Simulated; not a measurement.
# LaN, PBE: a self-consistent calculation at fixed positions

Program: an electronic-structure code (development build), plane waves with its own PAW datasets. The cell is a crystal's, with a point defect. It was generated, and needn't be a real material.

## Input

Lengths are in Å, energies in eV and positions fractional. Keys for the starting density, mixing and convergence are left out.

```yaml
crystal:
  lattice:
    - [0.0046, 2.545583, 2.547134]
    - [2.556444, -0.008416, 2.560149]
    - [2.541648, 2.543802, 0.006381]
  atoms:
    - { symbol: La, position: [0.022847, 0.982189, 0.9993] }
    - { symbol: "N", position: [0.453393, 0.514364, 0.503984] }
kpoints:
  mp_grid: { grid: [6, 6, 6], shift: [0.5, 0.5, 0.5] }
magnetization:
  spin_polarized: false
scf:
  occupations: { method: methfessel_paxton, width: 0.0533 }
  lower_state_search: "off"
hamiltonian:
  pseudopotentials: { kind: paw }
  xc: pbe
basis:
  ecutwfc: 420
```

## Result

- Free energy: -6636.4177 eV per cell, -3318.2088 eV per atom (its zero depends on the PAW datasets)
- Energy extrapolated to zero smearing: -6636.4177 eV per cell
- Valence electrons: 16
- k-points at the start of the run: 108
- Spin: not polarised

Electrons near each atom are the smooth valence density's integral over a sphere (radii in Å: La 1.40, N 1.02). The spheres may overlap, only waves up to 11 Å⁻¹ are summed, and the values aren't ionic charges.

| Atom | Electrons |
|---|---|
| La 1 | 8.43 |
| N 2 | 4.84 |

Long-wave Fourier components of the smooth valence density, as its integral over the cell times exp(-iG·r), in electrons:

| h k l | d, Å | Re | Im |
|---|---|---|---|
| 0 1 0 | 2.957 | 0.47 | 0.77 |
| 1 1 1 | 2.944 | 0.52 | -0.73 |
| 1 0 0 | 2.937 | 0.56 | -1.60 |
| 0 0 1 | 2.934 | 0.46 | 0.11 |
| 1 1 0 | 2.550 | 5.95 | 0.54 |
| 1 0 1 | 2.549 | 5.86 | 0.42 |
| 0 1 1 | 2.547 | 5.96 | -0.03 |
| 1 2 1 | 1.809 | 2.49 | 0.21 |
| 0 1 -1 | 1.805 | 2.47 | -0.02 |
| 1 -1 0 | 1.805 | 2.34 | 0.39 |
| 2 1 1 | 1.800 | 2.27 | 0.59 |
| 1 1 2 | 1.798 | 2.42 | 0.23 |
| 1 0 -1 | 1.795 | 2.35 | 0.38 |
| 1 2 0 | 1.542 | -0.83 | -0.15 |

This state isn't known to be the ground state.
